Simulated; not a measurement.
# OsZnBa2O6, PBE +U: a self-consistent calculation at fixed positions

Program: an electronic-structure code (development build), plane waves with its own PAW datasets. The cell is a known structure type with other elements put in, at an estimated volume. It was generated, and needn't be a real material.

## Input

Lengths are in Å, energies in eV and positions fractional. Keys for the starting density, mixing and convergence are left out.

```yaml
crystal:
  lattice:
    - [0.0, 4.00962659, 4.00962659]
    - [4.00962659, 0.0, 4.00962659]
    - [4.00962659, 4.00962659, 0.0]
  atoms:
    - { symbol: Os, position: [0.0, 0.0, 0.0], spin: 2.0 }
    - { symbol: Zn, position: [0.5, 0.5, 0.5] }
    - { symbol: Ba, position: [0.25, 0.25, 0.25] }
    - { symbol: Ba, position: [0.75, 0.75, 0.75] }
    - { symbol: O, position: [0.76436377, 0.23563623, 0.23563623] }
    - { symbol: O, position: [0.23563623, 0.76436377, 0.76436377] }
    - { symbol: O, position: [0.23563623, 0.76436377, 0.23563623] }
    - { symbol: O, position: [0.76436377, 0.23563623, 0.76436377] }
    - { symbol: O, position: [0.23563623, 0.23563623, 0.76436377] }
    - { symbol: O, position: [0.76436377, 0.76436377, 0.23563623] }
kpoints:
  mp_grid: { grid: [4, 4, 4], shift: [0.0, 0.0, 0.0] }
magnetization:
  spin_polarized: true
scf:
  occupations: { method: fermi_dirac, width: 0.0146 }
hamiltonian:
  pseudopotentials: { kind: paw }
  xc: pbe
  hubbard:
    projectors: all-electron-ortho-atomic
    sites: [{ species: Os, l: d, u_eff: 2.59 }]
basis:
  ecutwfc: 420
```

## Result

- Free energy: -30008.4476 eV per cell, -3000.8448 eV per atom (its zero depends on the PAW datasets)
- Energy extrapolated to zero smearing: -30008.4447 eV per cell
- Valence electrons: 84
- k-points at the start of the run: 8
- Spin: collinear
- Total spin moment of the cell: about 2.0 μB

Electrons near each atom are the smooth valence density's integral over a sphere (radii in Å: Os 1.40, Zn 1.40, Ba 1.40, O 0.95). The spheres may overlap, only waves up to 11 Å⁻¹ are summed, and the values aren't ionic charges. The spin moments are the program's own, from other spheres that don't overlap.

| Atom | Electrons | Spin moment, μB |
|---|---|---|
| Os 1 | 16.14 | 0.87 |
| Zn 2 | 11.44 | 0.01 |
| Ba 3 | 7.41 | 0.01 |
| Ba 4 | 7.41 | 0.01 |
| O 5 | 5.75 | 0.07 |
| O 6 | 5.75 | 0.07 |
| O 7 | 5.75 | 0.07 |
| O 8 | 5.75 | 0.07 |
| O 9 | 5.75 | 0.07 |
| O 10 | 5.75 | 0.07 |

Eigenvalues of the Hubbard occupation matrices (spin up; spin down):

- Os 1 5d: 0.47 0.47 0.86 0.86 0.86; 0.43 0.43 0.43 0.45 0.45

Long-wave Fourier components of the smooth valence density, as its integral over the cell times exp(-iG·r), in electrons:

| h k l | d, Å | Re | Im |
|---|---|---|---|
| 0 0 1 | 4.630 | 4.96 | 0.00 |
| 0 1 0 | 4.630 | 4.96 | 0.00 |
| 1 0 0 | 4.630 | 4.96 | 0.00 |
| 1 1 1 | 4.630 | 4.96 | 0.00 |
| 0 1 1 | 4.010 | 20.6 | 0.00 |
| 1 0 1 | 4.010 | 20.6 | 0.00 |
| 1 1 0 | 4.010 | 20.6 | 0.00 |
| 0 1 -1 | 2.835 | 14.2 | 0.00 |
| 1 0 -1 | 2.835 | 14.2 | 0.00 |
| 1 1 2 | 2.835 | 14.2 | 0.00 |
| 1 -1 0 | 2.835 | 14.2 | 0.00 |
| 1 2 1 | 2.835 | 14.2 | 0.00 |
| 2 1 1 | 2.835 | 14.2 | 0.00 |
| 0 1 2 | 2.418 | -1.20 | 0.00 |

This state isn't known to be the ground state.
